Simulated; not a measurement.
# In, a composed functional: a self-consistent calculation at fixed positions

Program: an electronic-structure code (development build), plane waves with its own PAW datasets. The cell matches entry 1539140 of the Crystallography Open Database, at 1.031 times its volume per atom.

## Input

Lengths are in Å, energies in eV and positions fractional. Keys for the starting density, mixing and convergence are left out.

```yaml
crystal:
  lattice:
    - [-1.40876484, 1.40876484, 2.16853506]
    - [1.40876484, -1.40876484, 2.16853506]
    - [1.40876484, 1.40876484, -2.16853506]
  atoms:
    - { symbol: In, position: [0.0, 0.0, 0.0] }
kpoints:
  mp_grid: { grid: [7, 7, 9], shift: [0.5, 0.5, 0.0] }
magnetization:
  spin_polarized: false
scf:
  occupations: { method: fermi_dirac }
  lower_state_search: "off"
hamiltonian:
  pseudopotentials: { kind: paw }
  xc: { exchange: r2scan, correlation: pbe }
basis:
  ecutwfc: 500
```

## Result

- Free energy: -5610.5634 eV per cell, -5610.5634 eV per atom (its zero depends on the PAW datasets)
- Energy extrapolated to zero smearing: -5610.5579 eV per cell
- Valence electrons: 13
- k-points at the start of the run: 128
- Spin: not polarised

Electrons near each atom are the smooth valence density's integral over a sphere (radii in Å: In 1.40). The spheres may overlap, only waves up to 11 Å⁻¹ are summed, and the values aren't ionic charges.

| Atom | Electrons |
|---|---|
| In 1 | 11.86 |

Long-wave Fourier components of the smooth valence density, as its integral over the cell times exp(-iG·r), in electrons:

| h k l | d, Å | Re | Im |
|---|---|---|---|
| 0 1 0 | 2.363 | 5.91 | 0.00 |
| 0 1 -1 | 2.363 | 5.91 | 0.00 |
| 1 0 0 | 2.363 | 5.91 | 0.00 |
| 1 0 -1 | 2.363 | 5.91 | 0.00 |
| 1 1 -1 | 2.168 | 5.30 | 0.00 |
| 0 0 1 | 1.992 | 4.67 | 0.00 |
| 1 -1 0 | 1.992 | 4.67 | 0.00 |
| 0 2 -1 | 1.467 | 2.71 | 0.00 |
| 1 1 0 | 1.467 | 2.72 | 0.00 |
| 1 1 -2 | 1.467 | 2.72 | 0.00 |
| 2 0 -1 | 1.467 | 2.71 | 0.00 |
| 1 -1 1 | 1.409 | 2.48 | 0.00 |
| 1 -1 -1 | 1.409 | 2.48 | 0.00 |
| 1 2 -2 | 1.286 | 1.93 | 0.00 |

This state isn't known to be the ground state.
